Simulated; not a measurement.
# B3La3Pt6, a composed functional: a self-consistent calculation at fixed positions

Program: an electronic-structure code (development build), plane waves with its own PAW datasets. The cell is a slab in vacuum. It was generated, and needn't be a real material.

## Input

Lengths are in Å, energies in eV and positions fractional. Keys for the starting density, mixing and convergence are left out.

```yaml
crystal:
  lattice:
    - [8.148016, 0.0, 0.0]
    - [-0.027891, -5.508496, 0.0]
    - [0.0, 0.0, 20.91389845]
  atoms:
    - { symbol: B, position: [0.509974, 0.558636, 0.59357171] }
    - { symbol: B, position: [0.812823, 0.050838, 0.58076816] }
    - { symbol: B, position: [0.188084, 0.296448, 0.46965189] }
    - { symbol: La, position: [0.985712, 0.57564, 0.58511333] }
    - { symbol: La, position: [0.330831, 0.055499, 0.59292658] }
    - { symbol: La, position: [0.648558, 0.289216, 0.46739272] }
    - { symbol: Pt, position: [0.996681, 0.01399, 0.50372138] }
    - { symbol: Pt, position: [0.354969, 0.025772, 0.45350188] }
    - { symbol: Pt, position: [0.659193, 0.809397, 0.40642829] }
    - { symbol: Pt, position: [0.995697, 0.559437, 0.43578535] }
    - { symbol: Pt, position: [0.343632, 0.586385, 0.4994189] }
    - { symbol: Pt, position: [0.649036, 0.78433, 0.54598669] }
kpoints:
  mp_grid: { grid: [3, 3, 1], shift: [0.5, 0.0, 0.0] }
magnetization:
  spin_polarized: false
scf:
  occupations: { method: fermi_dirac }
  lower_state_search: "off"
hamiltonian:
  pseudopotentials: { kind: paw }
  xc: { exchange: r2scan, correlation: pbe }
efield:
  axis: 3
  dipole_correction: true
basis:
  ecutwfc: 500
```

## Result

- Free energy: -94468.9848 eV per cell, -7872.4154 eV per atom (its zero depends on the PAW datasets)
- Energy extrapolated to zero smearing: -94468.8649 eV per cell
- Valence electrons: 150
- k-points at the start of the run: 5
- Spin: not polarised

Electrons near each atom are the smooth valence density's integral over a sphere (radii in Å: B 1.15, La 1.40, Pt 1.40). The spheres may overlap, only waves up to 11 Å⁻¹ are summed, and the values aren't ionic charges.

| Atom | Electrons |
|---|---|
| B 1 | 2.64 |
| B 2 | 2.56 |
| B 3 | 2.87 |
| La 4 | 8.13 |
| La 5 | 8.13 |
| La 6 | 8.23 |
| Pt 7 | 16.95 |
| Pt 8 | 17.12 |
| Pt 9 | 16.82 |
| Pt 10 | 16.81 |
| Pt 11 | 17.06 |
| Pt 12 | 17.25 |

Long-wave Fourier components of the smooth valence density, as the integral over the cell of the density times exp(-iG·r), in electrons:

| h k l | d, Å | Re | Im |
|---|---|---|---|
| 0 0 1 | 20.914 | -138 | -4.96 |
| 0 0 2 | 10.457 | 105 | 9.99 |
| 1 0 0 | 8.148 | -6.55 | 1.74 |
| 1 0 1 | 7.592 | 9.27 | 0.91 |
| 1 0 -1 | 7.592 | 1.79 | -0.98 |
| 0 0 3 | 6.971 | -63.5 | -14.2 |
| 1 0 2 | 6.427 | -7.17 | -5.50 |
| 1 0 -2 | 6.427 | 1.25 | -3.45 |
| 0 1 0 | 5.508 | 9.71 | 30.3 |
| 0 1 1 | 5.327 | -6.13 | -26.5 |
| 0 1 -1 | 5.327 | -11.8 | -27.1 |
| 1 0 3 | 5.297 | 0.10 | 10.0 |
| 1 0 -3 | 5.297 | -0.07 | 10.2 |
| 0 0 4 | 5.229 | 26.0 | 16.2 |

This state isn't known to be the ground state.
